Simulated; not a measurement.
# Ba2Hg2Ge2Se8, r2SCAN: a self-consistent calculation at fixed positions

Program: an electronic-structure code (development build), plane waves with its own PAW datasets. The cell is a slab in vacuum. It was generated, and needn't be a real material.

## Input

Lengths are in Å, energies in eV and positions fractional. Keys for the starting density, mixing and convergence are left out.

```yaml
crystal:
  lattice:
    - [11.26896, 0.0, 0.0]
    - [0.092737, 6.461003, 0.0]
    - [0.0, 0.0, 12.960978]
  atoms:
    - { symbol: Ba, position: [0.996929, 0.769886, 0.284083] }
    - { symbol: Ba, position: [0.496777, 0.774865, 0.276835] }
    - { symbol: Hg, position: [0.760467, 0.27047, 0.395576] }
    - { symbol: Hg, position: [0.240389, 0.173756, 0.088473] }
    - { symbol: Ge, position: [0.756081, 0.151341, 0.146499] }
    - { symbol: Ge, position: [0.244508, 0.376698, 0.393233] }
    - { symbol: Se, position: [0.40303, 0.904837, 0.036103] }
    - { symbol: Se, position: [0.592308, 0.267451, 0.251249] }
    - { symbol: Se, position: [0.089665, 0.890673, 0.015164] }
    - { symbol: Se, position: [0.924067, 0.263535, 0.234431] }
    - { symbol: Se, position: [0.741981, 0.758179, 0.123834] }
    - { symbol: Se, position: [0.2562, 0.47836, 0.217106] }
    - { symbol: Se, position: [0.746323, 0.830326, 0.418693] }
    - { symbol: Se, position: [0.245225, 0.994588, 0.352232] }
kpoints:
  mp_grid: { grid: [2, 3, 1], shift: [0.0, 0.0, 0.0] }
magnetization:
  spin_polarized: false
scf:
  occupations: { method: methfessel_paxton, width: 0.0817 }
  lower_state_search: "off"
hamiltonian:
  pseudopotentials: { kind: paw }
  xc: r2scan
basis:
  ecutwfc: 500
```

## Result

- Free energy: -92019.5823 eV per cell, -6572.8273 eV per atom (its zero depends on the PAW datasets)
- Energy extrapolated to zero smearing: -92019.5815 eV per cell
- Valence electrons: 216
- k-points at the start of the run: 4
- Spin: not polarised

Electrons near each atom are the smooth valence density's integral over a sphere (radii in Å: Ba 1.40, Hg 1.40, Ge 1.40, Se 1.40). The spheres may overlap, only waves up to 11 Å⁻¹ are summed, and the values aren't ionic charges.

| Atom | Electrons |
|---|---|
| Ba 1 | 7.28 |
| Ba 2 | 7.29 |
| Hg 3 | 18.45 |
| Hg 4 | 18.53 |
| Ge 5 | 12.79 |
| Ge 6 | 12.65 |
| Se 7 | 14.73 |
| Se 8 | 15.01 |
| Se 9 | 14.67 |
| Se 10 | 15.02 |
| Se 11 | 14.82 |
| Se 12 | 15.04 |
| Se 13 | 14.82 |
| Se 14 | 14.97 |

Long-wave Fourier components of the smooth valence density, as its integral over the cell times exp(-iG·r), in electrons:

| h k l | d, Å | Re | Im |
|---|---|---|---|
| 0 0 1 | 12.961 | 18.8 | -142 |
| 1 0 0 | 11.268 | 3.30 | -1.61 |
| 1 0 1 | 8.504 | 8.35 | -25.0 |
| 1 0 -1 | 8.504 | -6.39 | -24.7 |
| 0 0 2 | 6.481 | -13.2 | 1.25 |
| 0 1 0 | 6.461 | 35.2 | -23.0 |
| 0 1 1 | 5.782 | -4.70 | 5.06 |
| 0 1 -1 | 5.782 | 53.7 | 20.3 |
| 1 1 0 | 5.640 | -0.68 | -4.23 |
| 2 0 0 | 5.634 | -76.8 | -1.95 |
| 1 0 2 | 5.618 | -0.28 | -11.5 |
| 1 0 -2 | 5.618 | 4.25 | -15.4 |
| 1 -1 0 | 5.571 | 2.16 | 2.41 |
| 1 1 1 | 5.172 | 1.56 | -16.9 |

This state isn't known to be the ground state.
